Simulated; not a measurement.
# Pb2Ti2O6, r2SCAN: a self-consistent calculation at fixed positions

Program: an electronic-structure code (development build), plane waves with its own PAW datasets. The cell matches entry 9011192 of the Crystallography Open Database, at 0.970 times its volume per atom.

## Input

Lengths are in Å, energies in eV and positions fractional. Keys for the starting density, mixing and convergence are left out.

```yaml
crystal:
  lattice:
    - [3.86506252, 0.0, 4.11349548]
    - [0.0, 3.86506252, 0.0]
    - [3.86506252, 0.0, -4.11349548]
  atoms:
    - { symbol: Pb, position: [0.0, 0.0, 0.0] }
    - { symbol: Pb, position: [0.5, 0.0, 0.5] }
    - { symbol: Ti, position: [0.0195, 0.5, 0.4805] }
    - { symbol: Ti, position: [0.5195, 0.5, 0.9805] }
    - { symbol: O, position: [0.307, 0.5, 0.193] }
    - { symbol: O, position: [0.807, 0.5, 0.693] }
    - { symbol: O, position: [0.0585, 0.0, 0.4415] }
    - { symbol: O, position: [0.5585, 0.0, 0.9415] }
    - { symbol: O, position: [0.3085, 0.5, 0.6915] }
    - { symbol: O, position: [0.8085, 0.5, 0.1915] }
kpoints:
  mp_grid: { grid: [3, 5, 3], shift: [0.0, 0.0, 0.0] }
magnetization:
  spin_polarized: true
scf:
  occupations: { method: fermi_dirac, width: 0.0386 }
hamiltonian:
  pseudopotentials: { kind: paw }
  xc: r2scan
basis:
  ecutwfc: 500
```

## Result

- Free energy: -32271.7081 eV per cell, -3227.1708 eV per atom (its zero depends on the PAW datasets)
- Energy extrapolated to zero smearing: -32271.7081 eV per cell
- Valence electrons: 88
- k-points at the start of the run: 12
- Spin: collinear, with every site's spin moment under 0.01 μB

Electrons near each atom are the smooth valence density's integral over a sphere (radii in Å: Pb 1.40, Ti 1.40, O 0.95). The spheres may overlap, only waves up to 11 Å⁻¹ are summed, and the values aren't ionic charges.

| Atom | Electrons |
|---|---|
| Pb 1 | 11.86 |
| Pb 2 | 11.86 |
| Ti 3 | 12.17 |
| Ti 4 | 12.17 |
| O 5 | 5.76 |
| O 6 | 5.76 |
| O 7 | 5.77 |
| O 8 | 5.77 |
| O 9 | 5.77 |
| O 10 | 5.77 |

Long-wave Fourier components of the smooth valence density, as its integral over the cell times exp(-iG·r), in electrons:

| h k l | d, Å | Re | Im |
|---|---|---|---|
| 1 0 -1 | 4.114 | -5.40 | 11.2 |
| 0 1 0 | 3.865 | -8.65 | 0.00 |
| 1 0 1 | 3.865 | -8.65 | 0.00 |
| 0 0 2 | 2.817 | 20.7 | -2.36 |
| 1 1 -1 | 2.817 | 20.7 | 2.36 |
| 1 -1 -1 | 2.817 | 20.7 | 2.36 |
| 2 0 0 | 2.817 | 20.7 | 2.36 |
| 1 1 1 | 2.733 | 18.2 | 0.00 |
| 1 -1 1 | 2.733 | 18.2 | 0.00 |
| 0 1 2 | 2.276 | 15.9 | 11.8 |
| 0 1 -2 | 2.276 | 15.9 | -11.8 |
| 2 1 0 | 2.276 | 15.9 | -11.8 |
| 2 -1 0 | 2.276 | 15.9 | -11.8 |
| 2 0 -2 | 2.057 | 19.8 | -23.7 |

This state isn't known to be the ground state.
